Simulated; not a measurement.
# S2O8Co2, PBE: a self-consistent calculation at fixed positions

Program: an electronic-structure code (development build), plane waves with its own PAW datasets. The cell is strained, with displaced atoms. It was generated, and needn't be a real material.

## Input

Lengths are in Å, energies in eV and positions fractional. Keys for the starting density, mixing and convergence are left out.

```yaml
crystal:
  lattice:
    - [8.746506, -0.056304, -0.204679]
    - [-0.04351, 6.850813, -0.049304]
    - [-0.64559, -0.031298, 4.7327]
  atoms:
    - { symbol: S, position: [0.325274, 0.248542, 0.991469] }
    - { symbol: S, position: [0.676787, 0.748097, 0.021185] }
    - { symbol: O, position: [0.378762, 0.225709, 0.6753] }
    - { symbol: O, position: [0.615174, 0.741356, 0.304187] }
    - { symbol: Co, position: [0.0074, 9.0e-05, 0.035558] }
    - { symbol: Co, position: [0.985931, 0.488648, 0.017226] }
    - { symbol: O, position: [0.141034, 0.24363, 0.904485] }
    - { symbol: O, position: [0.84561, 0.758373, 0.056353] }
    - { symbol: O, position: [0.377821, 0.039151, 0.106782] }
    - { symbol: O, position: [0.622306, 0.567954, 0.908378] }
    - { symbol: O, position: [0.631779, 0.937878, 0.862258] }
    - { symbol: O, position: [0.396524, 0.435772, 0.113182] }
kpoints:
  mp_grid: { grid: [2, 3, 4], shift: [0.5, 0.0, 0.5] }
magnetization:
  spin_polarized: false
scf:
  occupations: { method: fermi_dirac }
  lower_state_search: "off"
hamiltonian:
  pseudopotentials: { kind: paw }
  xc: pbe
basis:
  ecutwfc: 420
```

## Result

- Free energy: -16576.2595 eV per cell, -1381.3550 eV per atom (its zero depends on the PAW datasets)
- Energy extrapolated to zero smearing: -16575.7459 eV per cell
- Valence electrons: 94
- k-points at the start of the run: 12
- Spin: not polarised

Electrons near each atom are the smooth valence density's integral over a sphere (radii in Å: S 1.32, O 0.95, Co 1.39). The spheres may overlap, only waves up to 11 Å⁻¹ are summed, and the values aren't ionic charges.

| Atom | Electrons |
|---|---|
| S 1 | 8.35 |
| S 2 | 10.19 |
| O 3 | 5.53 |
| O 4 | 5.70 |
| Co 5 | 15.79 |
| Co 6 | 15.74 |
| O 7 | 5.72 |
| O 8 | 5.94 |
| O 9 | 5.61 |
| O 10 | 5.96 |
| O 11 | 5.71 |
| O 12 | 5.76 |

Long-wave Fourier components of the smooth valence density, as the integral over the cell of the density times exp(-iG·r), in electrons:

| h k l | d, Å | Re | Im |
|---|---|---|---|
| 1 0 0 | 8.638 | 8.53 | 1.62 |
| 0 1 0 | 6.850 | 1.53 | -0.17 |
| 1 -1 0 | 5.406 | 29.4 | -1.20 |
| 1 1 0 | 5.329 | -28.6 | -5.16 |
| 0 0 1 | 4.716 | 57.8 | -4.00 |
| 1 0 -1 | 4.446 | 20.5 | 5.30 |
| 2 0 0 | 4.319 | 23.3 | 0.78 |
| 0 1 -1 | 3.912 | -10.2 | 0.23 |
| 1 0 1 | 3.888 | 23.1 | -0.99 |
| 0 1 1 | 3.857 | 8.97 | 1.11 |
| 1 1 -1 | 3.740 | -10.5 | 0.10 |
| 1 -1 -1 | 3.718 | 14.3 | 0.99 |
| 2 -1 0 | 3.678 | -13.6 | -0.04 |
| 2 1 0 | 3.629 | 10.4 | -4.33 |

This state isn't known to be the ground state. Spin polarisation was switched off, and a magnetic state may lie much lower.
